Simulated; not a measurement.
# F4Cl4Sn4, a composed functional: a self-consistent calculation at fixed positions

Program: an electronic-structure code (development build), plane waves with its own PAW datasets. The cell is strained, with displaced atoms. It was generated, and needn't be a real material.

## Input

Lengths are in Å, energies in eV and positions fractional. Keys for the starting density, mixing and convergence are left out.

```yaml
crystal:
  lattice:
    - [6.008734, -0.113902, -0.113786]
    - [-0.081159, 4.292086, 0.093582]
    - [-0.188269, 0.217307, 9.925454]
  atoms:
    - { symbol: F, position: [0.388894, 0.209356, 0.489093] }
    - { symbol: F, position: [0.138481, 0.742421, 0.013881] }
    - { symbol: F, position: [0.931175, 0.271466, 0.958481] }
    - { symbol: F, position: [0.551569, 0.718096, 0.451481] }
    - { symbol: Cl, position: [0.371389, 0.300094, 0.859262] }
    - { symbol: Cl, position: [0.087946, 0.728712, 0.37039] }
    - { symbol: Cl, position: [0.898706, 0.193746, 0.639061] }
    - { symbol: Cl, position: [0.636518, 0.686874, 0.121342] }
    - { symbol: Sn, position: [0.213569, 0.262981, 0.117044] }
    - { symbol: Sn, position: [0.299711, 0.742523, 0.592371] }
    - { symbol: Sn, position: [0.675458, 0.233255, 0.418075] }
    - { symbol: Sn, position: [0.809827, 0.755739, 0.911704] }
kpoints:
  mp_grid: { grid: [3, 4, 2], shift: [0.5, 0.0, 0.5] }
magnetization:
  spin_polarized: false
scf:
  occupations: { method: fermi_dirac }
  lower_state_search: "off"
hamiltonian:
  pseudopotentials: { kind: paw }
  xc: { exchange: { rpbe: 0.89, b88: 0.11 }, correlation: pbe }
basis:
  ecutwfc: 420
```

## Result

- Free energy: -31716.8052 eV per cell, -2643.0671 eV per atom (its zero depends on the PAW datasets)
- Energy extrapolated to zero smearing: -31716.8052 eV per cell
- Valence electrons: 112
- k-points at the start of the run: 12
- Spin: not polarised

Electrons near each atom are the smooth valence density's integral over a sphere (radii in Å: F 0.96, Cl 1.28, Sn 1.40). The spheres may overlap, only waves up to 11 Å⁻¹ are summed, and the values aren't ionic charges.

| Atom | Electrons |
|---|---|
| F 1 | 6.82 |
| F 2 | 6.72 |
| F 3 | 6.73 |
| F 4 | 6.77 |
| Cl 5 | 6.21 |
| Cl 6 | 6.26 |
| Cl 7 | 6.23 |
| Cl 8 | 6.29 |
| Sn 9 | 11.90 |
| Sn 10 | 12.07 |
| Sn 11 | 12.38 |
| Sn 12 | 12.14 |

Long-wave Fourier components of the smooth valence density, as its integral over the cell times exp(-iG·r), in electrons:

| h k l | d, Å | Re | Im |
|---|---|---|---|
| 0 0 1 | 9.913 | -1.19 | -1.64 |
| 1 0 0 | 6.003 | -1.12 | -4.95 |
| 1 0 -1 | 5.220 | 23.2 | -2.68 |
| 1 0 1 | 5.053 | 20.3 | 5.05 |
| 0 0 2 | 4.957 | 37.1 | 5.22 |
| 0 1 0 | 4.287 | -3.10 | 0.33 |
| 0 1 1 | 3.997 | -10.3 | 3.65 |
| 1 0 -2 | 3.893 | 21.2 | 1.39 |
| 0 1 -1 | 3.875 | 0.02 | -0.08 |
| 1 0 2 | 3.755 | -26.1 | -2.09 |
| 1 -1 0 | 3.551 | 1.81 | 1.19 |
| 1 1 0 | 3.430 | 1.05 | 2.24 |
| 1 -1 -1 | 3.405 | 26.0 | 2.55 |
| 0 1 2 | 3.313 | 0.06 | 3.01 |

This state isn't known to be the ground state.
